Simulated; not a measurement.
# Co2Zn6, PBE: a self-consistent calculation at fixed positions

Program: an electronic-structure code (development build), plane waves with its own PAW datasets. The cell is a known structure type with other elements put in, at an estimated volume. It was generated, and needn't be a real material.

## Input

Lengths are in Å, energies in eV and positions fractional. Keys for the starting density, mixing and convergence are left out.

```yaml
crystal:
  lattice:
    - [0.0, 3.67325, 0.0]
    - [3.67325, 0.0, 0.0]
    - [1.836625, 1.836625, -7.578015]
  atoms:
    - { symbol: Co, position: [0.11755, 0.11755, 0.7649] }
    - { symbol: Co, position: [0.88245, 0.88245, 0.2351] }
    - { symbol: Zn, position: [0.5, 0.0, 0.0] }
    - { symbol: Zn, position: [0.0, 0.5, 0.0] }
    - { symbol: Zn, position: [0.75, 0.25, 0.5] }
    - { symbol: Zn, position: [0.25, 0.75, 0.5] }
    - { symbol: Zn, position: [0.62872, 0.62872, 0.74256] }
    - { symbol: Zn, position: [0.37128, 0.37128, 0.25744] }
kpoints:
  mp_grid: { grid: [5, 5, 3], shift: [0.0, 0.0, 0.0] }
magnetization:
  spin_polarized: false
scf:
  occupations: { method: fermi_dirac }
  lower_state_search: "off"
hamiltonian:
  pseudopotentials: { kind: paw }
  xc: pbe
basis:
  ecutwfc: 420
```

## Result

- Free energy: -30166.9521 eV per cell, -3770.8690 eV per atom (its zero depends on the PAW datasets)
- Energy extrapolated to zero smearing: -30166.8911 eV per cell
- Valence electrons: 106
- k-points at the start of the run: 24
- Spin: not polarised

Electrons near each atom are the smooth valence density's integral over a sphere (radii in Å: Co 1.39, Zn 1.40). The spheres may overlap, only waves up to 11 Å⁻¹ are summed, and the values aren't ionic charges.

| Atom | Electrons |
|---|---|
| Co 1 | 16.69 |
| Co 2 | 16.69 |
| Zn 3 | 11.62 |
| Zn 4 | 11.62 |
| Zn 5 | 11.53 |
| Zn 6 | 11.53 |
| Zn 7 | 11.57 |
| Zn 8 | 11.57 |

Long-wave Fourier components of the smooth valence density, as its integral over the cell times exp(-iG·r), in electrons:

| h k l | d, Å | Re | Im |
|---|---|---|---|
| 0 0 1 | 7.578 | 1.96 | 0.00 |
| 0 0 2 | 3.789 | -8.60 | 0.00 |
| 0 1 0 | 3.570 | 7.56 | 0.00 |
| 0 1 1 | 3.570 | 7.56 | 0.00 |
| 1 0 0 | 3.570 | 7.56 | 0.00 |
| 1 0 1 | 3.570 | 7.56 | 0.00 |
| 0 1 2 | 2.971 | -2.44 | 0.00 |
| 0 1 -1 | 2.971 | -2.44 | 0.00 |
| 1 0 2 | 2.971 | -2.44 | 0.00 |
| 1 0 -1 | 2.971 | -2.44 | 0.00 |
| 1 1 1 | 2.597 | 7.74 | 0.00 |
| 1 -1 0 | 2.597 | 7.74 | 0.00 |
| 0 0 3 | 2.526 | -4.23 | 0.00 |
| 1 1 0 | 2.457 | 1.38 | 0.00 |

This state isn't known to be the ground state.
